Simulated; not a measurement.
# SiTiPt, r2SCAN with spin-orbit coupling: a self-consistent calculation at fixed positions

Program: an electronic-structure code (development build), plane waves with its own PAW datasets. The cell is a known structure type with other elements put in, at an estimated volume. It was generated, and needn't be a real material.

## Input

Lengths are in Å, energies in eV and positions fractional. Keys for the starting density, mixing and convergence are left out.

```yaml
crystal:
  lattice:
    - [0.0, 2.915345, 2.915345]
    - [2.915345, 0.0, 2.915345]
    - [2.915345, 2.915345, 0.0]
  atoms:
    - { symbol: Si, position: [0.5, 0.5, 0.5] }
    - { symbol: Ti, position: [0.0, 0.0, 0.0], spin: 1, spin_axis: [0.70711, 0.70711, 0.0] }
    - { symbol: Pt, position: [0.25, 0.25, 0.25] }
kpoints:
  mp_grid: { grid: [5, 5, 5], shift: [0.0, 0.0, 0.0] }
magnetization:
  noncollinear: true
  spin_orbit: true
scf:
  occupations: { method: fermi_dirac }
hamiltonian:
  pseudopotentials: { kind: paw_fr }
  xc: r2scan
basis:
  ecutwfc: 500
```

## Result

- Free energy: -15657.5762 eV per cell, -5219.1921 eV per atom (its zero depends on the PAW datasets)
- Energy extrapolated to zero smearing: -15657.5759 eV per cell
- Valence electrons: 34
- k-points at the start of the run: 45
- Spin: spinor wavefunctions, with every site's spin moment under 0.01 μB

Electrons near each atom are the smooth valence density's integral over a sphere (radii in Å: Si 1.40, Ti 1.40, Pt 1.40). The spheres may overlap, only waves up to 11 Å⁻¹ are summed, and the values aren't ionic charges.

| Atom | Electrons |
|---|---|
| Si 1 | 3.59 |
| Ti 2 | 11.12 |
| Pt 3 | 17.50 |

Long-wave Fourier components of the smooth valence density, as the integral over the cell of the density times exp(-iG·r), in electrons:

| h k l | d, Å | Re | Im |
|---|---|---|---|
| 0 0 1 | 3.366 | 6.48 | -12.0 |
| 0 1 0 | 3.366 | 6.48 | -12.0 |
| 1 0 0 | 3.366 | 6.48 | -12.0 |
| 1 1 1 | 3.366 | 6.48 | 12.0 |
| 0 1 1 | 2.915 | -2.50 | 0.00 |
| 1 0 1 | 2.915 | -2.50 | 0.00 |
| 1 1 0 | 2.915 | -2.50 | 0.00 |
| 0 1 -1 | 2.062 | 11.6 | 0.00 |
| 1 0 -1 | 2.062 | 11.6 | 0.00 |
| 1 1 2 | 2.062 | 11.6 | 0.00 |
| 1 2 1 | 2.062 | 11.6 | 0.00 |
| 1 -1 0 | 2.062 | 11.6 | 0.00 |
| 2 1 1 | 2.062 | 11.6 | 0.00 |
| 0 1 2 | 1.758 | 4.15 | 4.77 |

This state isn't known to be the ground state.
